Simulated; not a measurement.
# Bi2V2F6, a composed functional: a self-consistent calculation at fixed positions

Program: an electronic-structure code (development build), plane waves with its own PAW datasets. The cell is a known structure type with other elements put in, at an estimated volume. It was generated, and needn't be a real material.

## Input

Lengths are in Å, energies in eV and positions fractional. Keys for the starting density, mixing and convergence are left out.

```yaml
crystal:
  lattice:
    - [2.95916252, 5.12541736, 0.0]
    - [-2.95916252, 5.12541736, 0.0]
    - [0.0, -3.41694155, 4.91233024]
  atoms:
    - { symbol: Bi, position: [0.0, 0.0, 0.0] }
    - { symbol: Bi, position: [0.5, 0.5, 0.5] }
    - { symbol: V, position: [0.22182, 0.22182, 0.66546] }
    - { symbol: V, position: [0.72182, 0.72182, 0.16546] }
    - { symbol: F, position: [0.40214, 0.52234, 0.86092] }
    - { symbol: F, position: [0.93644, 0.40214, 0.86092] }
    - { symbol: F, position: [0.52234, 0.93644, 0.86092] }
    - { symbol: F, position: [0.43644, 0.02234, 0.36092] }
    - { symbol: F, position: [0.02234, 0.90214, 0.36092] }
    - { symbol: F, position: [0.90214, 0.43644, 0.36092] }
kpoints:
  mp_grid: { grid: [4, 4, 4], shift: [0.0, 0.0, 0.0] }
magnetization:
  spin_polarized: false
scf:
  occupations: { method: fermi_dirac, width: 0.0423 }
  lower_state_search: "off"
hamiltonian:
  pseudopotentials: { kind: paw }
  xc: { exchange: rpbe, correlation: lda }
basis:
  ecutwfc: 420
```

## Result

- Free energy: -35816.7929 eV per cell, -3581.6793 eV per atom (its zero depends on the PAW datasets)
- Energy extrapolated to zero smearing: -35816.7252 eV per cell
- Valence electrons: 98
- k-points at the start of the run: 13
- Spin: not polarised

Electrons near each atom are the smooth valence density's integral over a sphere (radii in Å: Bi 1.40, V 1.40, F 0.96). The spheres may overlap, only waves up to 11 Å⁻¹ are summed, and the values aren't ionic charges.

| Atom | Electrons |
|---|---|
| Bi 1 | 12.68 |
| Bi 2 | 12.68 |
| V 3 | 12.05 |
| V 4 | 12.05 |
| F 5 | 6.75 |
| F 6 | 6.75 |
| F 7 | 6.75 |
| F 8 | 6.75 |
| F 9 | 6.75 |
| F 10 | 6.75 |

Long-wave Fourier components of the smooth valence density, as its integral over the cell times exp(-iG·r), in electrons:

| h k l | d, Å | Re | Im |
|---|---|---|---|
| 0 1 -1 | 4.208 | -5.50 | 14.9 |
| 1 0 -1 | 4.208 | -5.50 | 14.9 |
| 1 1 0 | 4.208 | -5.50 | -14.9 |
| 0 1 1 | 2.992 | 22.5 | 3.11 |
| 1 1 -2 | 2.992 | 22.5 | -3.11 |
| 1 0 1 | 2.992 | 22.5 | 3.11 |
| 1 2 -1 | 2.959 | 20.0 | 0.00 |
| 1 -1 0 | 2.959 | 20.0 | 0.00 |
| 2 1 -1 | 2.959 | 20.0 | 0.00 |
| 1 2 -2 | 2.535 | 10.7 | 8.94 |
| 1 2 0 | 2.535 | -10.7 | 8.94 |
| 1 -1 1 | 2.535 | -10.7 | 8.94 |
| 1 -1 -1 | 2.535 | 10.7 | 8.94 |
| 2 1 -2 | 2.535 | -10.7 | -8.94 |

This state isn't known to be the ground state.
